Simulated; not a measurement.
# BeP, Hartree-Fock: a self-consistent calculation at fixed positions

Program: an electronic-structure code (development build), plane waves with its own PAW datasets. The cell is a known structure type with other elements put in, at an estimated volume. It was generated, and needn't be a real material.

## Input

Lengths are in Å, energies in eV and positions fractional. Keys for the starting density, mixing and convergence are left out.

```yaml
crystal:
  lattice:
    - [0.0, 2.509059, 2.509059]
    - [2.509059, 0.0, 2.509059]
    - [2.509059, 2.509059, 0.0]
  atoms:
    - { symbol: Be, position: [0.0, 0.0, 0.0] }
    - { symbol: P, position: [0.25, 0.25, 0.25] }
kpoints:
  mp_grid: { grid: [4, 4, 4], shift: [0, 0, 0] }
magnetization:
  spin_polarized: false
scf:
  occupations: { method: methfessel_paxton, width: 0.0143 }
hamiltonian:
  pseudopotentials: { kind: paw }
  xc: hf
basis:
  ecutwfc: 420
```

## Result

The hybrid ran on the mesh above. Its free energy and density were then corrected to a 6×6×6 mesh, by adding the change that a PBE run showed between the two meshes.

- Free energy: -831.1725 eV per cell, -415.5862 eV per atom (its zero depends on the PAW datasets)
- Valence electrons: 7
- k-points at the start of the run: 8
- Spin: not polarised

Electrons near each atom are the smooth valence density's integral over a sphere (radii in Å: Be 1.31, P 1.39). The spheres may overlap, only waves up to 11 Å⁻¹ are summed, and the values aren't ionic charges.

| Atom | Electrons |
|---|---|
| Be 1 | 2.22 |
| P 2 | 4.51 |

Long-wave Fourier components of the smooth valence density, as its integral over the cell times exp(-iG·r), in electrons:

| h k l | d, Å | Re | Im |
|---|---|---|---|
| 0 0 1 | 2.897 | 0.50 | -1.59 |
| 0 1 0 | 2.897 | 0.50 | -1.59 |
| 1 0 0 | 2.897 | 0.50 | -1.59 |
| 1 1 1 | 2.897 | 0.50 | 1.59 |
| 0 1 1 | 2.509 | -0.75 | 0.00 |
| 1 0 1 | 2.509 | -0.75 | 0.00 |
| 1 1 0 | 2.509 | -0.75 | 0.00 |
| 0 1 -1 | 1.774 | -0.02 | 0.00 |
| 1 0 -1 | 1.774 | -0.02 | 0.00 |
| 1 1 2 | 1.774 | -0.02 | 0.00 |
| 1 2 1 | 1.774 | -0.02 | 0.00 |
| 1 -1 0 | 1.774 | -0.02 | 0.00 |
| 2 1 1 | 1.774 | -0.02 | 0.00 |
| 0 1 2 | 1.513 | -0.12 | -0.21 |

A later search on this cell and these settings reached a lower state, so the state above isn't the ground state.
